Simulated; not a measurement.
# GaO2Cu, a composed functional: a self-consistent calculation at fixed positions

Program: an electronic-structure code (development build), plane waves with its own PAW datasets. The cell matches entry 1537363 of the Crystallography Open Database, at 1.038 times its volume per atom.

## Input

Lengths are in Å, energies in eV and positions fractional. Keys for the starting density, mixing and convergence are left out.

```yaml
crystal:
  lattice:
    - [0.777978, -1.380685, -2.624444]
    - [0.0, 1.584784, -2.624444]
    - [5.262862, 1.380685, 2.624444]
  atoms:
    - { symbol: Ga, position: [0.5, 0.5, 0.5], spin: 0.0 }
    - { symbol: O, position: [0.11, 0.11, 0.33], spin: 0.0 }
    - { symbol: O, position: [0.89, 0.89, 0.67], spin: 0.0 }
    - { symbol: Cu, position: [0.0, 0.0, 0.0], spin: 1.0 }
kpoints:
  mp_grid: { grid: [4, 4, 2], shift: [0, 0, 0] }
magnetization:
  spin_polarized: true
scf:
  occupations: { method: fermi_dirac }
hamiltonian:
  pseudopotentials: { kind: paw }
  xc: { preset: r2scan0, exx: 0.184 }
basis:
  ecutwfc: 500
```

## Result

The hybrid ran on the mesh above. Its free energy and density were then corrected to a 7×7×3 mesh, by adding the change that an r2SCAN run showed between the two meshes.

- Free energy: -11556.4228 eV per cell, -2889.1057 eV per atom (its zero depends on the PAW datasets)
- Valence electrons: 44
- k-points at the start of the run: 14
- Spin: collinear, with every site's spin moment under 0.01 μB

Electrons near each atom are the smooth valence density's integral over a sphere (radii in Å: Ga 1.40, O 0.95, Cu 1.40). The spheres may overlap, only waves up to 11 Å⁻¹ are summed, and the values aren't ionic charges.

| Atom | Electrons |
|---|---|
| Ga 1 | 12.57 |
| O 2 | 5.79 |
| O 3 | 5.79 |
| Cu 4 | 18.68 |

Long-wave Fourier components of the smooth valence density, as its integral over the cell times exp(-iG·r), in electrons:

| h k l | d, Å | Re | Im |
|---|---|---|---|
| 0 0 1 | 5.776 | 0.68 | 0.00 |
| 0 0 2 | 2.888 | 18.5 | 0.00 |
| 0 1 0 | 2.624 | 11.6 | 0.00 |
| 1 0 0 | 2.624 | 11.6 | 0.00 |
| 1 1 -1 | 2.624 | 11.6 | 0.00 |
| 0 1 -1 | 2.538 | 23.1 | 0.00 |
| 1 0 -1 | 2.538 | 23.1 | 0.00 |
| 1 1 0 | 2.538 | 23.1 | 0.00 |
| 0 1 1 | 2.264 | 13.6 | 0.00 |
| 1 1 -2 | 2.264 | 13.6 | 0.00 |
| 1 0 1 | 2.264 | 13.6 | 0.00 |
| 0 1 -2 | 2.108 | -1.54 | 0.00 |
| 1 0 -2 | 2.108 | -1.54 | 0.00 |
| 1 1 1 | 2.108 | -1.54 | 0.00 |

This state isn't known to be the ground state.
